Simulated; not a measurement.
# Ga2Mo6, PBEsol with spin-orbit coupling: a self-consistent calculation at fixed positions

Program: an electronic-structure code (development build), plane waves with its own PAW datasets. The cell matches entry 4003974 of the Crystallography Open Database, at 0.967 times its volume per atom.

## Input

Lengths are in Å, energies in eV and positions fractional. Keys for the starting density, mixing and convergence are left out.

```yaml
crystal:
  lattice:
    - [4.88414176, 0.0, 0.0]
    - [0.0, 4.88414176, 0.0]
    - [0.0, 0.0, 4.88414176]
  atoms:
    - { symbol: Ga, position: [0.0, 0.0, 0.0] }
    - { symbol: Ga, position: [0.5, 0.5, 0.5] }
    - { symbol: Mo, position: [0.25, 0.0, 0.5], spin: 2, spin_axis: [0.0, 0.0, 1.0] }
    - { symbol: Mo, position: [0.5, 0.75, 0.0], spin: -2, spin_axis: [0.0, 0.0, 1.0] }
    - { symbol: Mo, position: [0.75, 0.0, 0.5], spin: 2, spin_axis: [0.0, 0.0, 1.0] }
    - { symbol: Mo, position: [0.5, 0.25, 0.0], spin: -2, spin_axis: [0.0, 0.0, 1.0] }
    - { symbol: Mo, position: [0.0, 0.5, 0.75], spin: 2, spin_axis: [0.0, 0.0, 1.0] }
    - { symbol: Mo, position: [0.0, 0.5, 0.25], spin: -2, spin_axis: [0.0, 0.0, 1.0] }
kpoints:
  mp_grid: { grid: [4, 4, 4], shift: [0.0, 0.0, 0.0] }
magnetization:
  noncollinear: true
  spin_orbit: true
scf:
  occupations: { method: methfessel_paxton, width: 0.0169 }
hamiltonian:
  pseudopotentials: { kind: paw_fr }
  xc: pbesol
basis:
  ecutwfc: 420
```

## Result

- Free energy: -36879.6365 eV per cell, -4609.9546 eV per atom (its zero depends on the PAW datasets)
- Energy extrapolated to zero smearing: -36879.6364 eV per cell
- Valence electrons: 110
- k-points at the start of the run: 19
- Spin: spinor wavefunctions, with every site's spin moment under 0.01 μB

Electrons near each atom are the smooth valence density's integral over a sphere (radii in Å: Ga 1.40, Mo 1.40). The spheres may overlap, only waves up to 11 Å⁻¹ are summed, and the values aren't ionic charges.

| Atom | Electrons |
|---|---|
| Ga 1 | 12.64 |
| Ga 2 | 12.64 |
| Mo 3 | 13.04 |
| Mo 4 | 13.04 |
| Mo 5 | 13.04 |
| Mo 6 | 13.04 |
| Mo 7 | 13.04 |
| Mo 8 | 13.04 |

Long-wave Fourier components of the smooth valence density, as its integral over the cell times exp(-iG·r), in electrons:

| h k l | d, Å | Re | Im |
|---|---|---|---|
| 0 1 1 | 3.454 | 1.90 | 0.00 |
| 0 1 -1 | 3.454 | 1.90 | 0.00 |
| 1 0 1 | 3.454 | 1.90 | 0.00 |
| 1 0 -1 | 3.454 | 1.90 | 0.00 |
| 1 1 0 | 3.454 | 1.90 | 0.00 |
| 1 -1 0 | 3.454 | 1.90 | 0.00 |
| 0 0 2 | 2.442 | 28.1 | 0.00 |
| 0 2 0 | 2.442 | 28.1 | 0.00 |
| 2 0 0 | 2.442 | 28.1 | 0.00 |
| 0 1 2 | 2.184 | 20.1 | 0.00 |
| 0 1 -2 | 2.184 | 20.1 | 0.00 |
| 0 2 1 | 2.184 | -20.1 | 0.00 |
| 0 2 -1 | 2.184 | -20.1 | 0.00 |
| 1 0 2 | 2.184 | -20.1 | 0.00 |

This state isn't known to be the ground state.
